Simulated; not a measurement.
# FeSnCu2S4, r2SCAN +U: a self-consistent calculation at fixed positions

Program: an electronic-structure code (development build), plane waves with its own PAW datasets. The cell matches entry 1011151 of the Crystallography Open Database, at 0.968 times its volume per atom.

## Input

Lengths are in Å, energies in eV and positions fractional. Keys for the starting density, mixing and convergence are left out.

```yaml
crystal:
  lattice:
    - [-2.70032626, 2.70032626, 5.3042123]
    - [2.70032626, -2.70032626, 5.3042123]
    - [2.70032626, 2.70032626, -5.3042123]
  atoms:
    - { symbol: Fe, position: [0.0, 0.0, 0.0] }
    - { symbol: Sn, position: [0.5, 0.5, 0.0] }
    - { symbol: Cu, position: [0.25, 0.75, 0.5] }
    - { symbol: Cu, position: [0.75, 0.25, 0.5] }
    - { symbol: S, position: [0.377, 0.377, 0.49] }
    - { symbol: S, position: [0.623, 0.113, 0.0] }
    - { symbol: S, position: [0.887, 0.887, 0.51] }
    - { symbol: S, position: [0.113, 0.623, 0.0] }
kpoints:
  mp_grid: { grid: [4, 4, 5], shift: [0.5, 0.5, 0.5] }
magnetization:
  spin_polarized: true
scf:
  occupations: { method: gaussian, width: 0.0674 }
hamiltonian:
  pseudopotentials: { kind: paw }
  xc: r2scan
  hubbard:
    projectors: all-electron-ortho-atomic
    sites:
      - { species: Cu, l: d, u_eff: 6.2 }
      - { species: Fe, l: d, u_eff: 1.54 }
basis:
  ecutwfc: 500
```

## Result

- Free energy: -27412.5333 eV per cell, -3426.5667 eV per atom (its zero depends on the PAW datasets)
- Energy extrapolated to zero smearing: -27412.5333 eV per cell
- Valence electrons: 92
- k-points at the start of the run: 26
- Spin: collinear
- Total spin moment of the cell: about 4.0 μB

Electrons near each atom are the smooth valence density's integral over a sphere (radii in Å: Fe 1.40, Sn 1.40, Cu 1.40, S 1.32). The spheres may overlap, only waves up to 11 Å⁻¹ are summed, and the values aren't ionic charges. The spin moments are the program's own, from other spheres that don't overlap.

| Atom | Electrons | Spin moment, μB |
|---|---|---|
| Fe 1 | 15.44 | 3.37 |
| Sn 2 | 12.44 | 0.00 |
| Cu 3 | 18.89 | 0.03 |
| Cu 4 | 18.89 | 0.03 |
| S 5 | 5.53 | 0.04 |
| S 6 | 5.53 | 0.04 |
| S 7 | 5.53 | 0.04 |
| S 8 | 5.53 | 0.04 |

Long-wave Fourier components of the smooth valence density, as its integral over the cell times exp(-iG·r), in electrons:

| h k l | d, Å | Re | Im |
|---|---|---|---|
| 1 1 -1 | 5.304 | -10.9 | 0.00 |
| 0 1 0 | 4.813 | 3.23 | 0.00 |
| 0 1 -1 | 4.813 | 3.23 | 0.00 |
| 1 0 0 | 4.813 | 3.23 | 0.00 |
| 1 0 -1 | 4.813 | 3.23 | 0.00 |
| 0 0 1 | 3.819 | -9.81 | 0.00 |
| 1 -1 0 | 3.819 | -9.81 | 0.00 |
| 0 2 -1 | 3.099 | 49.5 | -11.1 |
| 1 1 0 | 3.099 | 49.5 | 11.1 |
| 1 1 -2 | 3.099 | 49.5 | 11.1 |
| 2 0 -1 | 3.099 | 49.5 | -11.1 |
| 1 2 -2 | 2.958 | 3.00 | 0.00 |
| 1 2 -1 | 2.958 | 3.00 | 0.00 |
| 2 1 -2 | 2.958 | 3.00 | 0.00 |

This state isn't known to be the ground state.
